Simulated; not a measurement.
# CLa3Ga, r2SCAN with spin-orbit coupling: a self-consistent calculation at fixed positions

Program: an electronic-structure code (development build), plane waves with its own PAW datasets. The cell is a known structure type with other elements put in, then strained and with its atoms displaced. It was generated, and needn't be a real material.

## Input

Lengths are in Å, energies in eV and positions fractional. Keys for the starting density, mixing and convergence are left out.

```yaml
crystal:
  lattice:
    - [5.174437, 0.026418, 0.002283]
    - [0.026418, 5.116008, -0.017656]
    - [0.002283, -0.017656, 5.139488]
  atoms:
    - { symbol: C, position: [0.540455, 0.524993, 0.513741] }
    - { symbol: La, position: [0.495192, 0.495978, 0.996114] }
    - { symbol: La, position: [0.978675, 0.470984, 0.44991] }
    - { symbol: La, position: [0.529081, 0.951231, 0.543275] }
    - { symbol: Ga, position: [0.937732, 0.01693, 0.991641] }
kpoints:
  mp_grid: { grid: [4, 4, 4], shift: [0.0, 0.0, 0.5] }
magnetization:
  noncollinear: true
  spin_orbit: true
scf:
  occupations: { method: methfessel_paxton, width: 0.1048 }
hamiltonian:
  pseudopotentials: { kind: paw_fr }
  xc: r2scan
basis:
  ecutwfc: 500
```

## Result

- Free energy: -22792.6770 eV per cell, -4558.5354 eV per atom (its zero depends on the PAW datasets)
- Energy extrapolated to zero smearing: -22792.6771 eV per cell
- Valence electrons: 50
- k-points at the start of the run: 32
- Spin: spinor wavefunctions, with every site's spin moment under 0.01 μB

Electrons near each atom are the smooth valence density's integral over a sphere (radii in Å: C 1.06, La 1.40, Ga 1.40). The spheres may overlap, only waves up to 11 Å⁻¹ are summed, and the values aren't ionic charges.

| Atom | Electrons |
|---|---|
| C 1 | 3.88 |
| La 2 | 8.27 |
| La 3 | 8.32 |
| La 4 | 8.43 |
| Ga 5 | 11.87 |

Long-wave Fourier components of the smooth valence density, as its integral over the cell times exp(-iG·r), in electrons:

| h k l | d, Å | Re | Im |
|---|---|---|---|
| 1 0 0 | 5.174 | -0.27 | 7.48 |
| 0 0 1 | 5.139 | 1.04 | 0.80 |
| 0 1 0 | 5.116 | 0.25 | 0.10 |
| 1 1 0 | 3.657 | 7.45 | -0.48 |
| 1 0 1 | 3.648 | 6.69 | -1.62 |
| 1 0 -1 | 3.645 | 7.35 | 4.20 |
| 0 1 -1 | 3.638 | 8.52 | -5.42 |
| 1 -1 0 | 3.619 | 7.15 | 7.23 |
| 0 1 1 | 3.613 | 7.05 | 0.70 |
| 1 1 -1 | 2.986 | 17.9 | 4.62 |
| 1 1 1 | 2.974 | 17.2 | 6.30 |
| 1 -1 1 | 2.967 | 15.7 | 3.62 |
| 1 -1 -1 | 2.951 | 16.9 | 1.63 |
| 2 0 0 | 2.587 | 16.4 | 4.60 |

This state isn't known to be the ground state.
